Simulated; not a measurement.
# Ag5Sc, r2SCAN: a self-consistent calculation at fixed positions

Program: an electronic-structure code (development build), plane waves with its own PAW datasets. The cell is a known structure type with other elements put in, at an estimated volume, with no exact symmetry. It was generated, and needn't be a real material.

## Input

Lengths are in Å, energies in eV and positions fractional. Keys for the starting density, mixing and convergence are left out.

```yaml
crystal:
  lattice:
    - [2.72732356, 4.68636631, 0.05022202]
    - [-2.71740178, 4.68063799, 0.04629593]
    - [0.00313303, 0.04446757, 4.23882594]
  atoms:
    - { symbol: Ag, position: [0.334075, 0.338416, 0.016272] }
    - { symbol: Ag, position: [0.661355, 0.683451, 0.022731] }
    - { symbol: Ag, position: [0.522626, 0.508409, 0.526174] }
    - { symbol: Ag, position: [0.478658, 0.985579, 0.412388] }
    - { symbol: Ag, position: [0.021857, 0.48841, 0.521848] }
    - { symbol: Sc, position: [0.05852, 0.961279, 0.982015] }
kpoints:
  mp_grid: { grid: [4, 4, 4], shift: [0.0, 0.0, 0.5] }
magnetization:
  spin_polarized: false
scf:
  occupations: { method: fermi_dirac }
  lower_state_search: "off"
hamiltonian:
  pseudopotentials: { kind: paw }
  xc: r2scan
basis:
  ecutwfc: 500
```

## Result

- Free energy: -40157.4407 eV per cell, -6692.9068 eV per atom (its zero depends on the PAW datasets)
- Energy extrapolated to zero smearing: -40157.3833 eV per cell
- Valence electrons: 106
- k-points at the start of the run: 32
- Spin: not polarised

Electrons near each atom are the smooth valence density's integral over a sphere (radii in Å: Ag 1.40, Sc 1.40). The spheres may overlap, only waves up to 11 Å⁻¹ are summed, and the values aren't ionic charges.

| Atom | Electrons |
|---|---|
| Ag 1 | 18.44 |
| Ag 2 | 18.60 |
| Ag 3 | 18.39 |
| Ag 4 | 18.69 |
| Ag 5 | 18.35 |
| Sc 6 | 9.26 |

Long-wave Fourier components of the smooth valence density, as its integral over the cell times exp(-iG·r), in electrons:

| h k l | d, Å | Re | Im |
|---|---|---|---|
| 1 0 0 | 4.711 | -24.4 | -5.35 |
| 0 1 0 | 4.703 | -22.7 | 4.18 |
| 1 1 0 | 4.683 | -23.9 | -5.76 |
| 0 0 1 | 4.238 | -5.05 | -6.26 |
| 1 1 1 | 3.175 | 2.66 | 13.6 |
| 1 0 1 | 3.169 | 3.28 | 7.67 |
| 0 1 1 | 3.163 | 9.90 | -7.05 |
| 0 1 -1 | 3.134 | 7.78 | 10.2 |
| 1 0 -1 | 3.133 | 3.83 | -9.89 |
| 1 1 -1 | 3.110 | 5.60 | -5.21 |
| 1 -1 0 | 2.722 | 16.4 | -0.43 |
| 2 1 0 | 2.711 | 16.7 | 6.67 |
| 1 2 0 | 2.706 | 17.9 | -2.84 |
| 2 0 0 | 2.356 | 23.5 | -6.55 |

This state isn't known to be the ground state.
